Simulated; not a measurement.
# O4Sc2Hf4, r2SCAN with spin-orbit coupling: a self-consistent calculation at fixed positions

Program: an electronic-structure code (development build), plane waves with its own PAW datasets. The cell is a known structure type with other elements put in, at an estimated volume. It was generated, and needn't be a real material.

## Input

Lengths are in Å, energies in eV and positions fractional. Keys for the starting density, mixing and convergence are left out.

```yaml
crystal:
  lattice:
    - [1.744624, 3.021775, 0.0]
    - [-1.744624, 3.021775, 0.0]
    - [0.0, 0.0, 12.411041]
  atoms:
    - { symbol: O, position: [0.3333, 0.3334, 0.0661] }
    - { symbol: O, position: [0.6666, 0.6667, 0.5661] }
    - { symbol: O, position: [0.3333, 0.3334, 0.4339] }
    - { symbol: O, position: [0.6667, 0.6667, 0.9339] }
    - { symbol: Sc, position: [0.0, 0.0, 0.25] }
    - { symbol: Sc, position: [0.0, 0.0, 0.75] }
    - { symbol: Hf, position: [0.3333, 0.3334, 0.89298] }
    - { symbol: Hf, position: [0.6666, 0.6667, 0.39298] }
    - { symbol: Hf, position: [0.3333, 0.3334, 0.60702] }
    - { symbol: Hf, position: [0.6667, 0.6667, 0.10702] }
kpoints:
  mp_grid: { grid: [6, 6, 2], shift: [0.0, 0.0, 0.0] }
magnetization:
  noncollinear: true
  spin_orbit: true
scf:
  occupations: { method: fermi_dirac }
hamiltonian:
  pseudopotentials: { kind: paw_fr }
  xc: r2scan
basis:
  ecutwfc: 500
```

## Result

- Free energy: -69383.1949 eV per cell, -6938.3195 eV per atom (its zero depends on the PAW datasets)
- Energy extrapolated to zero smearing: -69383.0420 eV per cell
- Valence electrons: 150
- k-points at the start of the run: 26
- Spin: spinor wavefunctions, with every site's spin moment under 0.01 μB

Electrons near each atom are the smooth valence density's integral over a sphere (radii in Å: O 0.95, Sc 1.40, Hf 1.40). The spheres may overlap, only waves up to 11 Å⁻¹ are summed, and the values aren't ionic charges.

| Atom | Electrons |
|---|---|
| O 1 | 5.91 |
| O 2 | 5.91 |
| O 3 | 5.91 |
| O 4 | 5.91 |
| Sc 5 | 10.25 |
| Sc 6 | 10.25 |
| Hf 7 | 24.54 |
| Hf 8 | 24.54 |
| Hf 9 | 24.54 |
| Hf 10 | 24.54 |

Long-wave Fourier components of the smooth valence density, as its integral over the cell times exp(-iG·r), in electrons:

| h k l | d, Å | Re | Im |
|---|---|---|---|
| 0 0 2 | 6.205 | 16.7 | 0.00 |
| 0 0 4 | 3.103 | -52.1 | 0.00 |
| 0 1 0 | 3.022 | -31.1 | 0.01 |
| 1 0 0 | 3.022 | -31.1 | -0.01 |
| 1 1 0 | 3.022 | -31.1 | 0.01 |
| 0 1 1 | 2.936 | 31.0 | -0.01 |
| 0 1 -1 | 2.936 | -31.0 | 0.01 |
| 1 0 1 | 2.936 | 31.1 | 0.01 |
| 1 0 -1 | 2.936 | -31.0 | 0.00 |
| 1 1 1 | 2.936 | -31.1 | 0.01 |
| 1 1 -1 | 2.936 | 31.0 | 0.00 |
| 0 1 2 | 2.717 | -24.6 | 0.00 |
| 0 1 -2 | 2.717 | -24.6 | 0.00 |
| 1 0 2 | 2.717 | -24.6 | -0.01 |

This state isn't known to be the ground state.
